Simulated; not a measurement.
# TeK2Cl6, PBE: a self-consistent calculation at fixed positions

Program: an electronic-structure code (development build), plane waves with its own PAW datasets. The cell is a known structure type with other elements put in, then strained and with its atoms displaced. It was generated, and needn't be a real material.

## Input

Lengths are in Å, energies in eV and positions fractional. Keys for the starting density, mixing and convergence are left out.

```yaml
crystal:
  lattice:
    - [-0.005439, 7.039174, 0.004181]
    - [7.033098, -0.005439, 0.00305]
    - [3.511673, 3.513912, -4.973325]
  atoms:
    - { symbol: Te, position: [0.0042, 0.000979, 0.018008] }
    - { symbol: K, position: [0.289436, 0.795568, 0.47338] }
    - { symbol: K, position: [0.74982, 0.225938, 0.493471] }
    - { symbol: Cl, position: [0.255248, 0.276486, 0.538414] }
    - { symbol: Cl, position: [0.802278, 0.775415, 0.476019] }
    - { symbol: Cl, position: [0.272844, 0.236508, 0.99761] }
    - { symbol: Cl, position: [0.288931, 0.724989, 0.983033] }
    - { symbol: Cl, position: [0.728425, 0.760633, 0.042339] }
    - { symbol: Cl, position: [0.776944, 0.312368, 0.938629] }
kpoints:
  mp_grid: { grid: [3, 3, 4], shift: [0.0, 0.0, 0.0] }
magnetization:
  spin_polarized: false
scf:
  occupations: { method: fermi_dirac }
  lower_state_search: "off"
hamiltonian:
  pseudopotentials: { kind: paw }
  xc: pbe
basis:
  ecutwfc: 420
```

## Result

- Free energy: -16542.4532 eV per cell, -1838.0504 eV per atom (its zero depends on the PAW datasets)
- Energy extrapolated to zero smearing: -16542.4530 eV per cell
- Valence electrons: 76
- k-points at the start of the run: 19
- Spin: not polarised

Electrons near each atom are the smooth valence density's integral over a sphere (radii in Å: Te 1.40, K 1.40, Cl 1.28). The spheres may overlap, only waves up to 11 Å⁻¹ are summed, and the values aren't ionic charges.

| Atom | Electrons |
|---|---|
| Te 1 | 14.07 |
| K 2 | 7.79 |
| K 3 | 7.79 |
| Cl 4 | 6.28 |
| Cl 5 | 6.32 |
| Cl 6 | 6.25 |
| Cl 7 | 6.15 |
| Cl 8 | 6.24 |
| Cl 9 | 6.15 |

Long-wave Fourier components of the smooth valence density, as its integral over the cell times exp(-iG·r), in electrons:

| h k l | d, Å | Re | Im |
|---|---|---|---|
| 1 0 0 | 5.750 | 11.0 | -0.44 |
| 0 1 0 | 5.746 | 14.1 | 0.05 |
| 1 0 1 | 5.744 | 12.5 | -2.01 |
| 0 1 1 | 5.742 | 14.1 | -2.54 |
| 1 -1 0 | 4.979 | 9.88 | 1.14 |
| 0 0 1 | 4.977 | 9.42 | -1.06 |
| 1 1 1 | 4.971 | 9.37 | -4.37 |
| 1 -1 -1 | 3.520 | 13.6 | 2.63 |
| 1 1 0 | 3.520 | 12.3 | -2.20 |
| 1 -1 1 | 3.520 | 13.7 | -2.73 |
| 2 0 1 | 3.520 | 12.4 | -4.13 |
| 0 2 1 | 3.517 | 12.7 | -3.86 |
| 1 1 2 | 3.515 | 14.0 | 4.49 |
| 2 -1 0 | 3.003 | 11.4 | -1.52 |

This state isn't known to be the ground state.
